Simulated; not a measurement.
# SnI3Si, a composed functional: a self-consistent calculation at fixed positions

Program: an electronic-structure code (development build), plane waves with its own PAW datasets. The cell is a known structure type with other elements put in, at an estimated volume. It was generated, and needn't be a real material.

## Input

Lengths are in Å, energies in eV and positions fractional. Keys for the starting density, mixing and convergence are left out.

```yaml
crystal:
  lattice:
    - [6.425443, 0.0, 0.0]
    - [0.0, 6.425443, 0.0]
    - [0.0, 0.0, 6.425443]
  atoms:
    - { symbol: Sn, position: [0.5, 0.5, 0.5] }
    - { symbol: I, position: [0.0, 0.5, 0.5] }
    - { symbol: I, position: [0.5, 0.0, 0.5] }
    - { symbol: I, position: [0.5, 0.5, 0.0] }
    - { symbol: Si, position: [0.0, 0.0, 0.0] }
kpoints:
  mp_grid: { grid: [3, 3, 3], shift: [0.5, 0.5, 0.5] }
magnetization:
  spin_polarized: false
scf:
  occupations: { method: fermi_dirac, width: 0.0309 }
  lower_state_search: "off"
hamiltonian:
  pseudopotentials: { kind: paw }
  xc: { exchange: r2scan, correlation: pbesol }
basis:
  ecutwfc: 500
```

## Result

- Free energy: -29298.9430 eV per cell, -5859.7886 eV per atom (its zero depends on the PAW datasets)
- Energy extrapolated to zero smearing: -29298.9171 eV per cell
- Valence electrons: 69
- k-points at the start of the run: 4
- Spin: not polarised

Electrons near each atom are the smooth valence density's integral over a sphere (radii in Å: Sn 1.40, I 1.40, Si 1.40). The spheres may overlap, only waves up to 11 Å⁻¹ are summed, and the values aren't ionic charges.

| Atom | Electrons |
|---|---|
| Sn 1 | 11.85 |
| I 2 | 15.06 |
| I 3 | 15.06 |
| I 4 | 15.06 |
| Si 5 | 2.32 |

Long-wave Fourier components of the smooth valence density, as its integral over the cell times exp(-iG·r), in electrons:

| h k l | d, Å | Re | Im |
|---|---|---|---|
| 0 0 1 | 6.425 | -24.2 | 0.00 |
| 0 1 0 | 6.425 | -24.2 | 0.00 |
| 1 0 0 | 6.425 | -24.2 | 0.00 |
| 0 1 1 | 4.543 | -1.00 | 0.00 |
| 0 1 -1 | 4.543 | -1.00 | 0.00 |
| 1 0 1 | 4.543 | -1.00 | 0.00 |
| 1 0 -1 | 4.543 | -1.00 | 0.00 |
| 1 1 0 | 4.543 | -1.00 | 0.00 |
| 1 -1 0 | 4.543 | -1.00 | 0.00 |
| 1 1 1 | 3.710 | 27.6 | 0.00 |
| 1 1 -1 | 3.710 | 27.6 | 0.00 |
| 1 -1 1 | 3.710 | 27.6 | 0.00 |
| 1 -1 -1 | 3.710 | 27.6 | 0.00 |
| 0 0 2 | 3.213 | 41.6 | 0.00 |

This state isn't known to be the ground state.
